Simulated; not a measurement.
# Cu2P4Ho2, a composed functional: a self-consistent calculation at fixed positions

Program: an electronic-structure code (development build), plane waves with its own PAW datasets. The cell is strained, with displaced atoms. It was generated, and needn't be a real material.

## Input

Lengths are in Å, energies in eV and positions fractional. Keys for the starting density, mixing and convergence are left out.

```yaml
crystal:
  lattice:
    - [2.547213, 2.636867, -0.047586]
    - [2.557761, -2.647352, -0.0187]
    - [0.121244, 0.052517, -9.5888]
  atoms:
    - { symbol: Cu, position: [0.264431, 0.211872, 0.530675] }
    - { symbol: Cu, position: [0.759994, 0.787186, 0.532929] }
    - { symbol: P, position: [0.234326, 0.275041, 0.015521] }
    - { symbol: P, position: [0.851548, 0.765082, 0.008252] }
    - { symbol: Ho, position: [0.195262, 0.64582, 0.764614] }
    - { symbol: Ho, position: [0.734333, 0.186934, 0.24341] }
    - { symbol: P, position: [0.267944, 0.730367, 0.303485] }
    - { symbol: P, position: [0.712997, 0.213085, 0.694464] }
kpoints:
  mp_grid: { grid: [5, 5, 2], shift: [0.0, 0.0, 0.0] }
magnetization:
  spin_polarized: false
scf:
  occupations: { method: fermi_dirac, width: 0.014 }
  lower_state_search: "off"
hamiltonian:
  pseudopotentials: { kind: paw }
  xc: { exchange: rpbe, correlation: none }
basis:
  ecutwfc: 420
```

## Result

- Free energy: -38599.9776 eV per cell, -4824.9972 eV per atom (its zero depends on the PAW datasets)
- Energy extrapolated to zero smearing: -38599.9586 eV per cell
- Valence electrons: 100
- k-points at the start of the run: 26
- Spin: not polarised

Electrons near each atom are the smooth valence density's integral over a sphere (radii in Å: Cu 1.40, P 1.39, Ho 1.40). The spheres may overlap, only waves up to 11 Å⁻¹ are summed, and the values aren't ionic charges.

| Atom | Electrons |
|---|---|
| Cu 1 | 18.74 |
| Cu 2 | 18.77 |
| P 3 | 4.68 |
| P 4 | 4.68 |
| Ho 5 | 19.29 |
| Ho 6 | 19.25 |
| P 7 | 4.67 |
| P 8 | 5.06 |

Long-wave Fourier components of the smooth valence density, as its integral over the cell times exp(-iG·r), in electrons:

| h k l | d, Å | Re | Im |
|---|---|---|---|
| 0 0 1 | 9.586 | -27.5 | 6.54 |
| 0 0 2 | 4.793 | -1.74 | -12.5 |
| 0 1 0 | 3.679 | 4.09 | -1.91 |
| 1 0 0 | 3.663 | 4.09 | 0.32 |
| 1 0 1 | 3.452 | 26.6 | 5.00 |
| 0 1 1 | 3.447 | -29.2 | -12.0 |
| 0 1 -1 | 3.422 | 13.3 | 13.0 |
| 1 0 -1 | 3.393 | -21.1 | -7.06 |
| 0 0 3 | 3.195 | -22.9 | 16.6 |
| 1 0 2 | 2.948 | 3.95 | -0.20 |
| 0 1 2 | 2.934 | 3.94 | -3.20 |
| 0 1 -2 | 2.903 | 13.7 | 6.60 |
| 1 0 -2 | 2.874 | -7.55 | -2.29 |
| 1 -1 0 | 2.642 | 2.79 | 5.22 |

This state isn't known to be the ground state.
